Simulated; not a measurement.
# F6CaPb, r2SCAN: a self-consistent calculation at fixed positions

Program: an electronic-structure code (development build), plane waves with its own PAW datasets. The cell is strained, with displaced atoms. It was generated, and needn't be a real material.

## Input

Lengths are in Å, energies in eV and positions fractional. Keys for the starting density, mixing and convergence are left out.

```yaml
crystal:
  lattice:
    - [-0.073981, 4.526472, 4.527142]
    - [4.234596, 0.151116, 4.302046]
    - [4.229643, 4.296422, 0.156069]
  atoms:
    - { symbol: F, position: [0.699497, 0.272239, 0.250327] }
    - { symbol: F, position: [0.222749, 0.810909, 0.238679] }
    - { symbol: F, position: [0.280875, 0.69604, 0.725225] }
    - { symbol: F, position: [0.824866, 0.222752, 0.714213] }
    - { symbol: F, position: [0.272235, 0.141978, 0.783306] }
    - { symbol: F, position: [0.767461, 0.750033, 0.264264] }
    - { symbol: Ca, position: [0.505095, 0.441311, 0.531701] }
    - { symbol: Pb, position: [0.038941, 0.974913, 0.005881] }
kpoints:
  mp_grid: { grid: [4, 4, 4], shift: [0.0, 0.5, 0.0] }
magnetization:
  spin_polarized: false
scf:
  occupations: { method: fermi_dirac, width: 0.0224 }
  lower_state_search: "off"
hamiltonian:
  pseudopotentials: { kind: paw }
  xc: r2scan
basis:
  ecutwfc: 500
```

## Result

- Free energy: -18603.3939 eV per cell, -2325.4242 eV per atom (its zero depends on the PAW datasets)
- Energy extrapolated to zero smearing: -18603.3939 eV per cell
- Valence electrons: 66
- k-points at the start of the run: 32
- Spin: not polarised

Electrons near each atom are the smooth valence density's integral over a sphere (radii in Å: F 0.96, Ca 1.40, Pb 1.40). The spheres may overlap, only waves up to 11 Å⁻¹ are summed, and the values aren't ionic charges.

| Atom | Electrons |
|---|---|
| F 1 | 6.74 |
| F 2 | 6.83 |
| F 3 | 6.75 |
| F 4 | 6.69 |
| F 5 | 6.90 |
| F 6 | 6.66 |
| Ca 7 | 8.94 |
| Pb 8 | 12.65 |

Long-wave Fourier components of the smooth valence density, as its integral over the cell times exp(-iG·r), in electrons:

| h k l | d, Å | Re | Im |
|---|---|---|---|
| 1 0 0 | 5.181 | 3.12 | -2.94 |
| 1 1 1 | 5.063 | 5.00 | -2.09 |
| 0 1 0 | 4.837 | 7.63 | -0.32 |
| 0 0 1 | 4.829 | 1.58 | 0.74 |
| 1 1 0 | 4.324 | 29.4 | -2.16 |
| 1 0 1 | 4.323 | 28.4 | -5.90 |
| 0 1 1 | 4.268 | 28.2 | 2.99 |
| 2 1 1 | 3.200 | 2.31 | 4.65 |
| 1 -1 0 | 3.064 | 2.47 | -9.11 |
| 1 0 -1 | 3.060 | 1.07 | -3.69 |
| 1 2 1 | 3.015 | 4.30 | -6.31 |
| 1 1 2 | 3.011 | 2.23 | -6.31 |
| 0 1 -1 | 2.931 | 3.40 | 2.69 |
| 2 0 1 | 2.685 | -9.90 | -1.69 |

This state isn't known to be the ground state.
